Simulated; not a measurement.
# Al2K2O4, PBE0: a self-consistent calculation at fixed positions

Program: an electronic-structure code (development build), plane waves with its own PAW datasets. The cell is strained, with displaced atoms. It was generated, and needn't be a real material.

## Input

Lengths are in Å, energies in eV and positions fractional. Keys for the starting density, mixing and convergence are left out.

```yaml
crystal:
  lattice:
    - [-0.201122, 3.993414, 3.926856]
    - [3.738345, -0.119349, 3.845083]
    - [3.725714, 3.89901, -0.106718]
  atoms:
    - { symbol: Al, position: [0.098842, 0.104432, 0.145143] }
    - { symbol: Al, position: [0.855809, 0.874859, 0.866303] }
    - { symbol: K, position: [0.425988, 0.367631, 0.324296] }
    - { symbol: K, position: [0.658568, 0.594941, 0.619858] }
    - { symbol: O, position: [0.019615, 0.015647, 0.982253] }
    - { symbol: O, position: [0.476001, 0.042277, 0.977026] }
    - { symbol: O, position: [0.011508, 0.983912, 0.48058] }
    - { symbol: O, position: [0.994525, 0.525199, 0.997479] }
kpoints:
  mp_grid: { grid: [2, 2, 2], shift: [0, 0, 0] }
magnetization:
  spin_polarized: false
scf:
  occupations: { method: fermi_dirac }
hamiltonian:
  pseudopotentials: { kind: paw }
  xc: pbe0
basis:
  ecutwfc: 420
```

## Result

The hybrid ran on the mesh above. Its free energy and density were then corrected to a 4×4×4 mesh, by adding the change that a PBE run showed between the two meshes.

- Free energy: -6430.7124 eV per cell, -803.8391 eV per atom (its zero depends on the PAW datasets)
- Valence electrons: 48
- k-points at the start of the run: 8
- Spin: not polarised

Electrons near each atom are the smooth valence density's integral over a sphere (radii in Å: Al 1.40, K 1.40, O 0.95). The spheres may overlap, only waves up to 11 Å⁻¹ are summed, and the values aren't ionic charges.

| Atom | Electrons |
|---|---|
| Al 1 | 6.48 |
| Al 2 | 4.76 |
| K 3 | 7.82 |
| K 4 | 7.82 |
| O 5 | 5.98 |
| O 6 | 5.81 |
| O 7 | 5.97 |
| O 8 | 5.86 |

Long-wave Fourier components of the smooth valence density, as the integral over the cell of the density times exp(-iG·r), in electrons:

| h k l | d, Å | Re | Im |
|---|---|---|---|
| 1 0 0 | 4.678 | 3.53 | 1.16 |
| 0 1 0 | 4.545 | 2.94 | -1.63 |
| 0 0 1 | 4.529 | 4.99 | -0.62 |
| 1 1 1 | 4.364 | -3.29 | -1.06 |
| 1 0 1 | 4.001 | -0.93 | -1.54 |
| 1 1 0 | 3.936 | 1.66 | 0.06 |
| 0 1 1 | 3.825 | -0.71 | -1.25 |
| 1 -1 0 | 2.844 | 10.0 | -7.15 |
| 0 1 -1 | 2.818 | 9.43 | -2.22 |
| 1 0 -1 | 2.812 | 8.94 | -3.90 |
| 2 1 1 | 2.794 | -9.84 | 1.68 |
| 1 1 2 | 2.692 | -9.18 | -1.05 |
| 1 2 1 | 2.679 | -9.31 | -3.62 |
| 2 0 1 | 2.443 | 12.8 | -0.55 |

This state isn't known to be the ground state.
